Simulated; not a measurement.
# Ce3Pd3In3, a composed functional: a self-consistent calculation at fixed positions

Program: an electronic-structure code (development build), plane waves with its own PAW datasets. The cell is a known structure type with other elements put in, at an estimated volume. It was generated, and needn't be a real material.

## Input

Lengths are in Å, energies in eV and positions fractional. Keys for the starting density, mixing and convergence are left out.

```yaml
crystal:
  lattice:
    - [3.742548, 6.48228, 0.0]
    - [-3.742548, 6.48228, 0.0]
    - [0.0, 0.0, 4.138292]
  atoms:
    - { symbol: Ce, position: [0.585, 0.415, 0.5] }
    - { symbol: Ce, position: [0.415, 0.0, 0.5] }
    - { symbol: Ce, position: [0.0, 0.585, 0.5] }
    - { symbol: Pd, position: [0.0, 0.0, 0.5] }
    - { symbol: Pd, position: [0.3333, 0.3334, 0.0] }
    - { symbol: Pd, position: [0.6667, 0.6666, 0.0] }
    - { symbol: In, position: [0.245, 0.755, 0.0] }
    - { symbol: In, position: [0.755, 0.0, 0.0] }
    - { symbol: In, position: [0.0, 0.245, 0.0] }
kpoints:
  mp_grid: { grid: [3, 3, 4], shift: [0.0, 0.0, 0.0] }
magnetization:
  spin_polarized: false
scf:
  occupations: { method: fermi_dirac }
  lower_state_search: "off"
hamiltonian:
  pseudopotentials: { kind: paw }
  xc: { exchange: { rpw86: 0.86, slater: 0.14 }, correlation: pbesol }
basis:
  ecutwfc: 420
```

## Result

- Free energy: -57661.0871 eV per cell, -6406.7875 eV per atom (its zero depends on the PAW datasets)
- Energy extrapolated to zero smearing: -57660.7764 eV per cell
- Valence electrons: 129
- k-points at the start of the run: 12
- Spin: not polarised

Electrons near each atom are the smooth valence density's integral over a sphere (radii in Å: Ce 1.40, Pd 1.40, In 1.40). The spheres may overlap, only waves up to 11 Å⁻¹ are summed, and the values aren't ionic charges.

| Atom | Electrons |
|---|---|
| Ce 1 | 9.35 |
| Ce 2 | 9.35 |
| Ce 3 | 9.35 |
| Pd 4 | 17.44 |
| Pd 5 | 17.38 |
| Pd 6 | 17.38 |
| In 7 | 11.66 |
| In 8 | 11.66 |
| In 9 | 11.66 |

Long-wave Fourier components of the smooth valence density, as its integral over the cell times exp(-iG·r), in electrons:

| h k l | d, Å | Re | Im |
|---|---|---|---|
| 0 1 0 | 6.482 | 5.21 | 0.00 |
| 1 0 0 | 6.482 | 5.22 | 0.00 |
| 1 1 0 | 6.482 | 5.22 | 0.00 |
| 0 0 1 | 4.138 | 22.0 | 0.00 |
| 1 2 0 | 3.743 | 24.3 | 5.57 |
| 1 -1 0 | 3.743 | 24.3 | 5.57 |
| 2 1 0 | 3.743 | 24.3 | -5.57 |
| 0 1 1 | 3.488 | -12.8 | 0.00 |
| 0 1 -1 | 3.488 | -12.8 | 0.00 |
| 1 0 1 | 3.488 | -12.8 | 0.00 |
| 1 0 -1 | 3.488 | -12.8 | 0.00 |
| 1 1 1 | 3.488 | -12.8 | 0.00 |
| 1 1 -1 | 3.488 | -12.8 | 0.00 |
| 0 2 0 | 3.241 | 2.07 | 0.00 |

This state isn't known to be the ground state.
